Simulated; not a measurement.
# Te2I2Bi2, a composed functional: a self-consistent calculation at fixed positions

Program: an electronic-structure code (development build), plane waves with its own PAW datasets. The cell is strained, with displaced atoms. It was generated, and needn't be a real material.

## Input

Lengths are in Å, energies in eV and positions fractional. Keys for the starting density, mixing and convergence are left out.

```yaml
crystal:
  lattice:
    - [6.231622, 3.894709, 0.24639]
    - [-2.095887, 3.927063, -0.01308]
    - [4.36779, 0.07787, 7.311123]
  atoms:
    - { symbol: Te, position: [0.135304, 0.219847, 0.420744] }
    - { symbol: Te, position: [0.602747, 0.695983, 0.452767] }
    - { symbol: I, position: [0.274223, 0.390721, 0.752894] }
    - { symbol: I, position: [0.795473, 0.844383, 0.74968] }
    - { symbol: Bi, position: [0.959906, 0.028357, 0.981718] }
    - { symbol: Bi, position: [0.495106, 0.535865, 0.993967] }
kpoints:
  mp_grid: { grid: [3, 4, 3], shift: [0.0, 0.0, 0.0] }
magnetization:
  spin_polarized: false
scf:
  occupations: { method: fermi_dirac }
  lower_state_search: "off"
hamiltonian:
  pseudopotentials: { kind: paw }
  xc: { exchange: r2scan, correlation: pbesol }
basis:
  ecutwfc: 500
```

## Result

- Free energy: -53931.8032 eV per cell, -8988.6339 eV per atom (its zero depends on the PAW datasets)
- Energy extrapolated to zero smearing: -53931.7208 eV per cell
- Valence electrons: 96
- k-points at the start of the run: 19
- Spin: not polarised

Electrons near each atom are the smooth valence density's integral over a sphere (radii in Å: Te 1.40, I 1.40, Bi 1.40). The spheres may overlap, only waves up to 11 Å⁻¹ are summed, and the values aren't ionic charges.

| Atom | Electrons |
|---|---|
| Te 1 | 13.92 |
| Te 2 | 13.94 |
| I 3 | 15.00 |
| I 4 | 15.09 |
| Bi 5 | 12.71 |
| Bi 6 | 12.64 |

Long-wave Fourier components of the smooth valence density, as its integral over the cell times exp(-iG·r), in electrons:

| h k l | d, Å | Re | Im |
|---|---|---|---|
| 0 0 1 | 7.170 | -0.29 | 21.2 |
| 1 0 1 | 6.698 | -0.40 | 5.41 |
| 1 0 0 | 6.355 | -0.41 | 0.24 |
| 0 1 -1 | 4.253 | 6.29 | 1.69 |
| 0 1 0 | 4.231 | -4.33 | 2.48 |
| 1 0 2 | 4.127 | -2.34 | 6.33 |
| 1 1 0 | 3.918 | -4.73 | -1.18 |
| 1 0 -1 | 3.888 | 3.70 | 1.50 |
| 1 -1 1 | 3.686 | -6.77 | 9.76 |
| 2 0 1 | 3.660 | -2.81 | 4.83 |
| 0 0 2 | 3.585 | 10.1 | 18.5 |
| 1 1 1 | 3.477 | 1.10 | 8.41 |
| 1 1 -1 | 3.400 | 50.7 | 23.2 |
| 2 0 2 | 3.349 | 50.4 | -15.7 |

This state isn't known to be the ground state.
